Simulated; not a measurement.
# FeF6Rb2Na, r2SCAN: a self-consistent calculation at fixed positions

Program: an electronic-structure code (development build), plane waves with its own PAW datasets. The cell is strained, with displaced atoms. It was generated, and needn't be a real material.

## Input

Lengths are in Å, energies in eV and positions fractional. Keys for the starting density, mixing and convergence are left out.

```yaml
crystal:
  lattice:
    - [0.015664, 4.2008, 4.242268]
    - [4.183325, 0.018709, 4.239223]
    - [4.223043, 4.237474, -0.021009]
  atoms:
    - { symbol: Fe, position: [0.995523, 0.998317, 0.008439] }
    - { symbol: F, position: [0.789689, 0.215531, 0.234936] }
    - { symbol: F, position: [0.225276, 0.77909, 0.23977] }
    - { symbol: F, position: [0.208264, 0.784395, 0.769305] }
    - { symbol: F, position: [0.784589, 0.220424, 0.772219] }
    - { symbol: F, position: [0.227058, 0.231569, 0.754675] }
    - { symbol: F, position: [0.79115, 0.769165, 0.217711] }
    - { symbol: Rb, position: [0.262796, 0.248107, 0.248788] }
    - { symbol: Rb, position: [0.748035, 0.74493, 0.76977] }
    - { symbol: Na, position: [0.505733, 0.527972, 0.485714] }
kpoints:
  mp_grid: { grid: [4, 4, 4], shift: [0.5, 0.0, 0.5] }
magnetization:
  spin_polarized: false
scf:
  occupations: { method: fermi_dirac }
  lower_state_search: "off"
hamiltonian:
  pseudopotentials: { kind: paw }
  xc: r2scan
basis:
  ecutwfc: 500
```

## Result

- Free energy: -17398.9266 eV per cell, -1739.8927 eV per atom (its zero depends on the PAW datasets)
- Energy extrapolated to zero smearing: -17398.7932 eV per cell
- Valence electrons: 85
- k-points at the start of the run: 32
- Spin: not polarised

Electrons near each atom are the smooth valence density's integral over a sphere (radii in Å: Fe 1.40, F 0.96, Rb 1.40, Na 1.40). The spheres may overlap, only waves up to 11 Å⁻¹ are summed, and the values aren't ionic charges.

| Atom | Electrons |
|---|---|
| Fe 1 | 16.61 |
| F 2 | 6.74 |
| F 3 | 6.73 |
| F 4 | 6.74 |
| F 5 | 6.74 |
| F 6 | 6.71 |
| F 7 | 6.76 |
| Rb 8 | 7.47 |
| Rb 9 | 7.47 |
| Na 10 | 8.37 |

Long-wave Fourier components of the smooth valence density, as its integral over the cell times exp(-iG·r), in electrons:

| h k l | d, Å | Re | Im |
|---|---|---|---|
| 0 0 1 | 4.909 | 10.9 | -1.36 |
| 1 1 1 | 4.877 | 10.6 | 0.69 |
| 1 0 0 | 4.852 | 13.5 | 0.42 |
| 0 1 0 | 4.847 | 12.5 | 1.47 |
| 1 1 0 | 4.251 | 21.8 | -0.49 |
| 1 0 1 | 4.210 | 21.7 | 2.28 |
| 0 1 1 | 4.195 | 21.9 | 0.00 |
| 0 1 -1 | 2.998 | 15.6 | 0.32 |
| 1 0 -1 | 2.994 | 16.3 | 1.66 |
| 1 1 2 | 2.991 | 15.3 | 0.57 |
| 2 1 1 | 2.985 | 16.2 | -0.41 |
| 1 2 1 | 2.978 | 15.7 | -3.31 |
| 1 -1 0 | 2.952 | 16.7 | 0.34 |
| 1 1 -1 | 2.568 | 1.70 | 3.42 |

This state isn't known to be the ground state.
